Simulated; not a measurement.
# Mn4NaBaO8, PBE: a self-consistent calculation at fixed positions

Program: an electronic-structure code (development build), plane waves with its own PAW datasets. The cell is a known structure type with other elements put in, at an estimated volume. It was generated, and needn't be a real material.

## Input

Lengths are in Å, energies in eV and positions fractional. Keys for the starting density, mixing and convergence are left out.

```yaml
crystal:
  lattice:
    - [0.0, 0.0, 5.03147247]
    - [4.02317893, -4.48864603, 2.51573624]
    - [4.02317893, 4.48864603, -2.51573624]
  atoms:
    - { symbol: Mn, position: [0.6284, 0.1244, 0.4588], spin: 4.5 }
    - { symbol: Mn, position: [0.294, 0.8756, 0.5412], spin: 4.5 }
    - { symbol: Mn, position: [0.6284, 0.5412, 0.8756], spin: -4.5 }
    - { symbol: Mn, position: [0.294, 0.4588, 0.1244], spin: -4.5 }
    - { symbol: Na, position: [0.9339, 0.5, 0.5] }
    - { symbol: Ba, position: [0.0, 0.0, 0.0] }
    - { symbol: O, position: [0.2746, 0.1245, 0.4633] }
    - { symbol: O, position: [0.9358, 0.8755, 0.5367] }
    - { symbol: O, position: [0.2746, 0.5367, 0.8755] }
    - { symbol: O, position: [0.9358, 0.4633, 0.1245] }
    - { symbol: O, position: [0.4086, 0.6704, 0.3296] }
    - { symbol: O, position: [0.7494, 0.3296, 0.6704] }
    - { symbol: O, position: [0.581, 0.1872, 0.1872] }
    - { symbol: O, position: [0.581, 0.8128, 0.8128] }
kpoints:
  mp_grid: { grid: [4, 3, 3], shift: [0.5, 0.0, 0.0] }
magnetization:
  spin_polarized: true
scf:
  occupations: { method: fermi_dirac }
hamiltonian:
  pseudopotentials: { kind: paw }
  xc: pbe
basis:
  ecutwfc: 420
```

## Result

- Free energy: -27575.2286 eV per cell, -1969.6592 eV per atom (its zero depends on the PAW datasets)
- Energy extrapolated to zero smearing: -27575.1080 eV per cell
- Valence electrons: 127
- k-points at the start of the run: 18
- Spin: collinear
- Total spin moment of the cell: about 0.0 μB

Electrons near each atom are the smooth valence density's integral over a sphere (radii in Å: Mn 1.40, Na 1.40, Ba 1.40, O 0.95). The spheres may overlap, only waves up to 11 Å⁻¹ are summed, and the values aren't ionic charges. The spin moments are the program's own, from other spheres that don't overlap.

| Atom | Electrons | Spin moment, μB |
|---|---|---|
| Mn 1 | 16.15 | -2.20 |
| Mn 2 | 16.15 | 2.20 |
| Mn 3 | 16.15 | -2.20 |
| Mn 4 | 16.15 | 2.20 |
| Na 5 | 8.40 | 0.00 |
| Ba 6 | 7.39 | 0.00 |
| O 7 | 5.76 | 0.00 |
| O 8 | 5.76 | 0.00 |
| O 9 | 5.76 | 0.00 |
| O 10 | 5.76 | 0.00 |
| O 11 | 5.75 | 0.00 |
| O 12 | 5.75 | 0.00 |
| O 13 | 5.73 | 0.00 |
| O 14 | 5.73 | 0.00 |

Long-wave Fourier components of the smooth valence density, as its integral over the cell times exp(-iG·r), in electrons:

| h k l | d, Å | Re | Im |
|---|---|---|---|
| 0 0 1 | 5.992 | -11.7 | 0.00 |
| 0 1 0 | 5.992 | -11.7 | 0.00 |
| 0 1 -1 | 4.489 | -17.8 | 0.00 |
| 1 0 0 | 4.389 | -16.5 | -1.50 |
| 1 1 -1 | 4.389 | -16.5 | -1.50 |
| 1 0 -1 | 4.266 | 12.0 | 0.46 |
| 1 1 0 | 4.266 | 12.0 | 0.46 |
| 0 1 1 | 4.023 | -43.0 | 0.00 |
| 1 0 1 | 3.092 | -13.2 | -1.62 |
| 1 1 -2 | 3.092 | -13.2 | -1.62 |
| 1 2 -1 | 3.092 | -13.2 | -1.62 |
| 1 -1 0 | 3.092 | -13.2 | -1.62 |
| 0 0 2 | 2.996 | 25.0 | 0.00 |
| 0 2 0 | 2.996 | 25.0 | 0.00 |

This state isn't known to be the ground state.
